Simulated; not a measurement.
# IrF6Ba, r2SCAN: a self-consistent calculation at fixed positions

Program: an electronic-structure code (development build), plane waves with its own PAW datasets. The cell is a slab in vacuum. It was generated, and needn't be a real material.

## Input

Lengths are in Å, energies in eV and positions fractional. Keys for the starting density, mixing and convergence are left out.

```yaml
crystal:
  lattice:
    - [5.065833, 0.0, 0.0]
    - [-0.789349, 4.880227, 0.0]
    - [0.0, 0.0, 17.646168]
  atoms:
    - { symbol: Ir, position: [0.910433, 0.90454, 0.117771] }
    - { symbol: F, position: [0.788324, 0.067777, 0.20855] }
    - { symbol: F, position: [0.183951, 0.785721, 0.188405] }
    - { symbol: F, position: [0.166808, 0.253091, 0.099095] }
    - { symbol: F, position: [0.046752, 0.743035, 0.026605] }
    - { symbol: F, position: [0.638096, 0.027402, 0.053967] }
    - { symbol: F, position: [0.676851, 0.564605, 0.133673] }
    - { symbol: Ba, position: [0.312316, 0.289486, 0.266479] }
kpoints:
  mp_grid: { grid: [4, 4, 1], shift: [0.5, 0.0, 0.0] }
magnetization:
  spin_polarized: false
scf:
  occupations: { method: gaussian, width: 0.052 }
  lower_state_search: "off"
hamiltonian:
  pseudopotentials: { kind: paw }
  xc: r2scan
basis:
  ecutwfc: 500
```

## Result

- Free energy: -22770.0704 eV per cell, -2846.2588 eV per atom (its zero depends on the PAW datasets)
- Energy extrapolated to zero smearing: -22770.0531 eV per cell
- Valence electrons: 69
- k-points at the start of the run: 8
- Spin: not polarised

Electrons near each atom are the smooth valence density's integral over a sphere (radii in Å: Ir 1.40, F 0.96, Ba 1.40). The spheres may overlap, only waves up to 11 Å⁻¹ are summed, and the values aren't ionic charges.

| Atom | Electrons |
|---|---|
| Ir 1 | 16.27 |
| F 2 | 6.76 |
| F 3 | 6.72 |
| F 4 | 6.65 |
| F 5 | 6.62 |
| F 6 | 6.64 |
| F 7 | 6.71 |
| Ba 8 | 7.22 |

Long-wave Fourier components of the smooth valence density, as its integral over the cell times exp(-iG·r), in electrons:

| h k l | d, Å | Re | Im |
|---|---|---|---|
| 0 0 1 | 17.646 | 39.8 | -46.4 |
| 0 0 2 | 8.823 | -4.17 | -42.1 |
| 0 0 3 | 5.882 | -15.4 | -16.3 |
| 1 0 0 | 5.001 | 15.5 | 5.02 |
| 0 1 0 | 4.880 | 16.8 | 6.65 |
| 1 0 1 | 4.811 | 14.8 | -1.32 |
| 1 0 -1 | 4.811 | 10.5 | 15.7 |
| 0 1 1 | 4.704 | 13.1 | -1.01 |
| 0 1 -1 | 4.704 | 10.3 | 19.8 |
| 0 0 4 | 4.412 | -8.73 | -5.10 |
| 1 0 2 | 4.351 | 13.2 | -9.04 |
| 1 0 -2 | 4.351 | -5.88 | 17.2 |
| 0 1 2 | 4.271 | 10.2 | -5.77 |
| 0 1 -2 | 4.271 | -7.61 | 18.6 |

This state isn't known to be the ground state.
